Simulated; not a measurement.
# S3Nb3FeO3Ba, RPBE: a self-consistent calculation at fixed positions

Program: an electronic-structure code (development build), plane waves with its own PAW datasets. The cell is a stack of two films. It was generated, and needn't be a real material.

## Input

Lengths are in Å, energies in eV and positions fractional. Keys for the starting density, mixing and convergence are left out.

```yaml
crystal:
  lattice:
    - [3.645325, -0.012524, -0.011405]
    - [0.012269, -3.585829, -0.022025]
    - [-0.039929, 0.078712, 12.929774]
  atoms:
    - { symbol: S, position: [0.953099, 0.587536, 0.059115] }
    - { symbol: S, position: [0.443098, 0.670913, 0.234859] }
    - { symbol: S, position: [0.962855, 0.613229, 0.418905] }
    - { symbol: Nb, position: [0.488998, 0.132581, 0.112888], spin: 1.0 }
    - { symbol: Nb, position: [0.023708, 0.180979, 0.299203], spin: -1.0 }
    - { symbol: Nb, position: [0.47787, 0.12071, 0.490251], spin: 1.0 }
    - { symbol: Fe, position: [0.553832, 0.922023, 0.863356], spin: -4.0 }
    - { symbol: O, position: [0.547919, 0.42582, 0.860034] }
    - { symbol: O, position: [0.061533, 0.949223, 0.875308] }
    - { symbol: O, position: [0.584755, 0.928662, 0.682757] }
    - { symbol: Ba, position: [0.003049, 0.403518, 0.680678] }
kpoints:
  mp_grid: { grid: [5, 5, 2], shift: [0.0, 0.0, 0.5] }
magnetization:
  spin_polarized: true
scf:
  occupations: { method: fermi_dirac }
hamiltonian:
  pseudopotentials: { kind: paw }
  xc: rpbe
basis:
  ecutwfc: 420
```

## Result

- Free energy: -28546.4798 eV per cell, -2595.1345 eV per atom (its zero depends on the PAW datasets)
- Energy extrapolated to zero smearing: -28546.3627 eV per cell
- Valence electrons: 101
- k-points at the start of the run: 25
- Spin: collinear
- Total spin moment of the cell: about -3.0 μB

Electrons near each atom are the smooth valence density's integral over a sphere (radii in Å: S 1.32, Nb 1.40, Fe 1.40, O 0.95, Ba 1.40). The spheres may overlap, only waves up to 11 Å⁻¹ are summed, and the values aren't ionic charges. The spin moments are the program's own, from other spheres that don't overlap.

| Atom | Electrons | Spin moment, μB |
|---|---|---|
| S 1 | 5.39 | -0.02 |
| S 2 | 5.75 | 0.00 |
| S 3 | 5.73 | -0.01 |
| Nb 4 | 11.46 | 0.13 |
| Nb 5 | 11.64 | -0.03 |
| Nb 6 | 11.18 | 0.22 |
| Fe 7 | 16.91 | -2.46 |
| O 8 | 5.71 | -0.27 |
| O 9 | 5.66 | -0.28 |
| O 10 | 5.66 | -0.07 |
| Ba 11 | 7.61 | 0.00 |

Long-wave Fourier components of the smooth valence density, as its integral over the cell times exp(-iG·r), in electrons:

| h k l | d, Å | Re | Im |
|---|---|---|---|
| 0 0 1 | 12.929 | 5.93 | 3.15 |
| 0 0 2 | 6.464 | -6.96 | 12.4 |
| 0 0 3 | 4.310 | -14.8 | 2.55 |
| 1 0 0 | 3.645 | -16.0 | 3.81 |
| 0 1 0 | 3.586 | 19.3 | -7.37 |
| 1 0 -1 | 3.514 | -0.96 | 12.8 |
| 1 0 1 | 3.503 | -15.0 | -7.86 |
| 0 1 -1 | 3.466 | 13.7 | 1.30 |
| 0 1 1 | 3.444 | -6.02 | 12.2 |
| 0 0 4 | 3.232 | -17.6 | -2.66 |
| 1 0 -2 | 3.184 | -3.56 | -1.08 |
| 1 0 2 | 3.167 | -6.59 | -0.02 |
| 0 1 -2 | 3.152 | 6.03 | -8.41 |
| 0 1 2 | 3.119 | -5.45 | 6.18 |

This state isn't known to be the ground state.
